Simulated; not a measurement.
# OPa, PBE: a self-consistent calculation at fixed positions

Program: an electronic-structure code (development build), plane waves with its own PAW datasets. The cell matches entry 1537781 of the Crystallography Open Database, at 1.017 times its volume per atom.

## Input

Lengths are in Å, energies in eV and positions fractional. Keys for the starting density, mixing and convergence are left out.

```yaml
crystal:
  lattice:
    - [0.0, 2.475037, 2.475037]
    - [2.475037, 0.0, 2.475037]
    - [2.475037, 2.475037, 0.0]
  atoms:
    - { symbol: O, position: [0.5, 0.5, 0.5] }
    - { symbol: Pa, position: [0.0, 0.0, 0.0] }
kpoints:
  mp_grid: { grid: [6, 6, 6], shift: [0.0, 0.0, 0.0] }
magnetization:
  spin_polarized: false
scf:
  occupations: { method: fermi_dirac }
  lower_state_search: "off"
hamiltonian:
  pseudopotentials: { kind: paw }
  xc: pbe
basis:
  ecutwfc: 420
```

## Result

- Free energy: -14217.6818 eV per cell, -7108.8409 eV per atom (its zero depends on the PAW datasets)
- Energy extrapolated to zero smearing: -14217.6139 eV per cell
- Valence electrons: 19
- k-points at the start of the run: 16
- Spin: not polarised

Electrons near each atom are the smooth valence density's integral over a sphere (radii in Å: O 0.95, Pa 1.40). The spheres may overlap, only waves up to 11 Å⁻¹ are summed, and the values aren't ionic charges.

| Atom | Electrons |
|---|---|
| O 1 | 5.70 |
| Pa 2 | 9.92 |

Long-wave Fourier components of the smooth valence density, as its integral over the cell times exp(-iG·r), in electrons:

| h k l | d, Å | Re | Im |
|---|---|---|---|
| 0 0 1 | 2.858 | 0.08 | 0.00 |
| 0 1 0 | 2.858 | 0.08 | 0.00 |
| 1 0 0 | 2.858 | 0.08 | 0.00 |
| 1 1 1 | 2.858 | 0.08 | 0.00 |
| 0 1 1 | 2.475 | 6.93 | 0.00 |
| 1 0 1 | 2.475 | 6.93 | 0.00 |
| 1 1 0 | 2.475 | 6.93 | 0.00 |
| 0 1 -1 | 1.750 | 3.39 | 0.00 |
| 1 0 -1 | 1.750 | 3.39 | 0.00 |
| 1 1 2 | 1.750 | 3.39 | 0.00 |
| 1 2 1 | 1.750 | 3.39 | 0.00 |
| 1 -1 0 | 1.750 | 3.39 | 0.00 |
| 2 1 1 | 1.750 | 3.39 | 0.00 |
| 0 1 2 | 1.492 | -1.54 | 0.00 |

This state isn't known to be the ground state.
